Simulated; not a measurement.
# S6O2N4, r2SCAN: a self-consistent calculation at fixed positions

Program: an electronic-structure code (development build), plane waves with its own PAW datasets. The cell is a slab in vacuum. It was generated, and needn't be a real material.

## Input

Lengths are in Å, energies in eV and positions fractional. Keys for the starting density, mixing and convergence are left out.

```yaml
crystal:
  lattice:
    - [6.021445, 0.0, 0.0]
    - [2.033489, 6.789446, 0.0]
    - [0.0, 0.0, 17.195731]
  atoms:
    - { symbol: S, position: [0.994409, 0.068439, 0.291115] }
    - { symbol: S, position: [0.235162, 0.512002, 0.238296] }
    - { symbol: O, position: [0.972511, 0.188793, 0.221769] }
    - { symbol: O, position: [0.035523, 0.672086, 0.209443] }
    - { symbol: S, position: [0.685173, 0.95083, 0.295438] }
    - { symbol: S, position: [0.308189, 0.302619, 0.140698] }
    - { symbol: "N", position: [0.816727, 0.822742, 0.027613] }
    - { symbol: "N", position: [0.50347, 0.387207, 0.100598] }
    - { symbol: S, position: [0.935163, 0.968073, 0.067325] }
    - { symbol: S, position: [0.607063, 0.534165, 0.151387] }
    - { symbol: "N", position: [0.19189, 0.906816, 0.049511] }
    - { symbol: "N", position: [0.468876, 0.574351, 0.232328] }
kpoints:
  mp_grid: { grid: [3, 3, 1], shift: [0.0, 0.5, 0.0] }
magnetization:
  spin_polarized: false
scf:
  occupations: { method: fermi_dirac }
  lower_state_search: "off"
hamiltonian:
  pseudopotentials: { kind: paw }
  xc: r2scan
basis:
  ecutwfc: 500
```

## Result

- Free energy: -8097.8602 eV per cell, -674.8217 eV per atom (its zero depends on the PAW datasets)
- Energy extrapolated to zero smearing: -8097.7336 eV per cell
- Valence electrons: 68
- k-points at the start of the run: 5
- Spin: not polarised

Electrons near each atom are the smooth valence density's integral over a sphere (radii in Å: S 1.32, O 0.95, N 1.02). The spheres may overlap, only waves up to 11 Å⁻¹ are summed, and the values aren't ionic charges.

| Atom | Electrons |
|---|---|
| S 1 | 6.30 |
| S 2 | 7.13 |
| O 3 | 5.86 |
| O 4 | 5.87 |
| S 5 | 5.00 |
| S 6 | 5.77 |
| N 7 | 4.73 |
| N 8 | 5.17 |
| S 9 | 6.69 |
| S 10 | 6.27 |
| N 11 | 4.85 |
| N 12 | 5.30 |

Long-wave Fourier components of the smooth valence density, as its integral over the cell times exp(-iG·r), in electrons:

| h k l | d, Å | Re | Im |
|---|---|---|---|
| 0 0 1 | 17.196 | 26.4 | -50.4 |
| 0 0 2 | 8.598 | -18.9 | -24.2 |
| 0 1 0 | 6.789 | 0.47 | 2.95 |
| 0 1 1 | 6.315 | -1.04 | 7.61 |
| 0 1 -1 | 6.315 | 0.79 | -0.88 |
| 1 0 0 | 5.768 | 7.39 | -0.74 |
| 0 0 3 | 5.732 | -4.27 | 5.99 |
| 1 0 1 | 5.469 | -0.36 | -6.07 |
| 1 0 -1 | 5.469 | 3.63 | 3.68 |
| 0 1 2 | 5.328 | 8.38 | 13.6 |
| 0 1 -2 | 5.328 | 11.1 | -4.26 |
| 1 1 0 | 5.192 | 13.5 | 11.2 |
| 1 1 1 | 4.970 | 13.5 | -4.80 |
| 1 1 -1 | 4.970 | -0.90 | 15.2 |

This state isn't known to be the ground state.
